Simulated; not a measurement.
# CrCaF6, r2SCAN with spin-orbit coupling: a self-consistent calculation at fixed positions

Program: an electronic-structure code (development build), plane waves with its own PAW datasets. The cell is strained, with displaced atoms. It was generated, and needn't be a real material.

## Input

Lengths are in Å, energies in eV and positions fractional. Keys for the starting density, mixing and convergence are left out.

```yaml
crystal:
  lattice:
    - [2.583785, 4.531837, 0.004666]
    - [-2.608731, 4.54624, -0.010049]
    - [0.021325, -3.028773, 4.631884]
  atoms:
    - { symbol: Cr, position: [0.001262, 0.995666, 0.995459], spin: 3, spin_axis: [0.00385, -0.54727, 0.83694] }
    - { symbol: Ca, position: [0.498355, 0.49748, 0.495755] }
    - { symbol: F, position: [0.216551, 0.627421, 0.767154] }
    - { symbol: F, position: [0.92097, 0.221927, 0.773502] }
    - { symbol: F, position: [0.628037, 0.923815, 0.77945] }
    - { symbol: F, position: [0.780964, 0.376278, 0.225271] }
    - { symbol: F, position: [0.078296, 0.778573, 0.215832] }
    - { symbol: F, position: [0.382357, 0.072635, 0.228044] }
kpoints:
  mp_grid: { grid: [4, 4, 4], shift: [0.5, 0.5, 0.0] }
magnetization:
  noncollinear: true
  spin_orbit: true
scf:
  occupations: { method: fermi_dirac }
hamiltonian:
  pseudopotentials: { kind: paw_fr }
  xc: r2scan
basis:
  ecutwfc: 500
```

## Result

- Free energy: -10070.0664 eV per cell, -1258.7583 eV per atom (its zero depends on the PAW datasets)
- Energy extrapolated to zero smearing: -10070.0571 eV per cell
- Valence electrons: 66
- k-points at the start of the run: 64
- Spin: spinor wavefunctions
- Total spin moment of the cell: about (0.0, -1.1, 1.7) μB

Electrons near each atom are the smooth valence density's integral over a sphere (radii in Å: Cr 1.40, Ca 1.40, F 0.96). The spheres may overlap, only waves up to 11 Å⁻¹ are summed, and the values aren't ionic charges. The spin moments are the program's own, under a smooth weight round each atom that overlaps its neighbours', so an atom can show some of a neighbour's spin and they needn't add up to the total.

| Atom | Electrons | Spin moment (x, y, z), μB |
|---|---|---|
| Cr 1 | 14.61 | 0.01, -0.99, 1.51 |
| Ca 2 | 8.57 | 0.00, 0.00, 0.00 |
| F 3 | 6.74 | 0.00, -0.07, 0.11 |
| F 4 | 6.74 | 0.00, -0.06, 0.10 |
| F 5 | 6.74 | 0.00, -0.08, 0.12 |
| F 6 | 6.73 | 0.00, -0.06, 0.09 |
| F 7 | 6.75 | 0.00, -0.07, 0.12 |
| F 8 | 6.73 | 0.00, -0.06, 0.10 |

Long-wave Fourier components of the smooth valence density, as its integral over the cell times exp(-iG·r), in electrons:

| h k l | d, Å | Re | Im |
|---|---|---|---|
| 0 0 1 | 4.630 | 9.86 | 0.18 |
| 1 1 -1 | 4.316 | 8.57 | -0.14 |
| 0 1 0 | 4.290 | 8.34 | 0.38 |
| 1 0 0 | 4.283 | 8.28 | 0.20 |
| 1 1 0 | 3.797 | 19.5 | 0.58 |
| 0 1 -1 | 3.797 | 20.0 | 0.30 |
| 1 0 -1 | 3.767 | 19.8 | -0.61 |
| 1 1 -2 | 2.760 | 12.0 | 0.58 |
| 1 0 1 | 2.754 | 12.6 | 1.07 |
| 0 1 1 | 2.746 | 12.7 | 0.97 |
| 1 2 -1 | 2.621 | -1.88 | 0.61 |
| 2 1 -1 | 2.608 | 0.46 | 0.28 |
| 1 -1 0 | 2.596 | -1.63 | -0.35 |
| 0 1 -2 | 2.372 | -0.15 | -0.59 |

This state isn't known to be the ground state.
